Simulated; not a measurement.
# Ge2La2, RPBE: a self-consistent calculation at fixed positions

Program: an electronic-structure code (development build), plane waves with its own PAW datasets. The cell is a known structure type with other elements put in, at an estimated volume, with no exact symmetry. It was generated, and needn't be a real material.

## Input

Lengths are in Å, energies in eV and positions fractional. Keys for the starting density, mixing and convergence are left out.

```yaml
crystal:
  lattice:
    - [-4.1801691, -0.01364331, 0.00848661]
    - [-0.01601516, -4.81844022, 0.00232915]
    - [-0.00370818, 2.40648092, 5.70293729]
  atoms:
    - { symbol: Ge, position: [0.739558, 0.068322, 0.195045] }
    - { symbol: Ge, position: [0.230723, 0.921573, 0.886657] }
    - { symbol: La, position: [0.785599, 0.365636, 0.716353] }
    - { symbol: La, position: [0.240216, 0.655872, 0.32109] }
kpoints:
  mp_grid: { grid: [4, 4, 3], shift: [0.0, 0.5, 0.5] }
magnetization:
  spin_polarized: false
scf:
  occupations: { method: fermi_dirac }
  lower_state_search: "off"
hamiltonian:
  pseudopotentials: { kind: paw }
  xc: rpbe
basis:
  ecutwfc: 420
```

## Result

- Free energy: -21123.8932 eV per cell, -5280.9733 eV per atom (its zero depends on the PAW datasets)
- Energy extrapolated to zero smearing: -21123.8377 eV per cell
- Valence electrons: 50
- k-points at the start of the run: 24
- Spin: not polarised

Electrons near each atom are the smooth valence density's integral over a sphere (radii in Å: Ge 1.40, La 1.40). The spheres may overlap, only waves up to 11 Å⁻¹ are summed, and the values aren't ionic charges.

| Atom | Electrons |
|---|---|
| Ge 1 | 12.90 |
| Ge 2 | 12.87 |
| La 3 | 8.21 |
| La 4 | 8.18 |

Long-wave Fourier components of the smooth valence density, as its integral over the cell times exp(-iG·r), in electrons:

| h k l | d, Å | Re | Im |
|---|---|---|---|
| 0 0 1 | 5.704 | 8.47 | -2.98 |
| 0 1 0 | 4.440 | 12.7 | 1.21 |
| 0 1 -1 | 4.437 | 12.2 | 5.43 |
| 1 0 0 | 4.180 | 2.40 | -0.09 |
| 1 0 1 | 3.378 | 7.99 | -1.00 |
| 1 0 -1 | 3.365 | -7.27 | -5.47 |
| 1 1 0 | 3.055 | 14.7 | 0.34 |
| 1 1 -1 | 3.049 | -15.7 | -3.14 |
| 1 -1 1 | 3.036 | 15.8 | -2.73 |
| 1 -1 0 | 3.032 | -15.2 | -0.40 |
| 0 1 1 | 2.986 | 9.83 | -1.94 |
| 0 1 -2 | 2.984 | 8.93 | 2.15 |
| 0 0 2 | 2.852 | -11.6 | 4.75 |
| 1 1 1 | 2.438 | 18.9 | -2.83 |

This state isn't known to be the ground state.
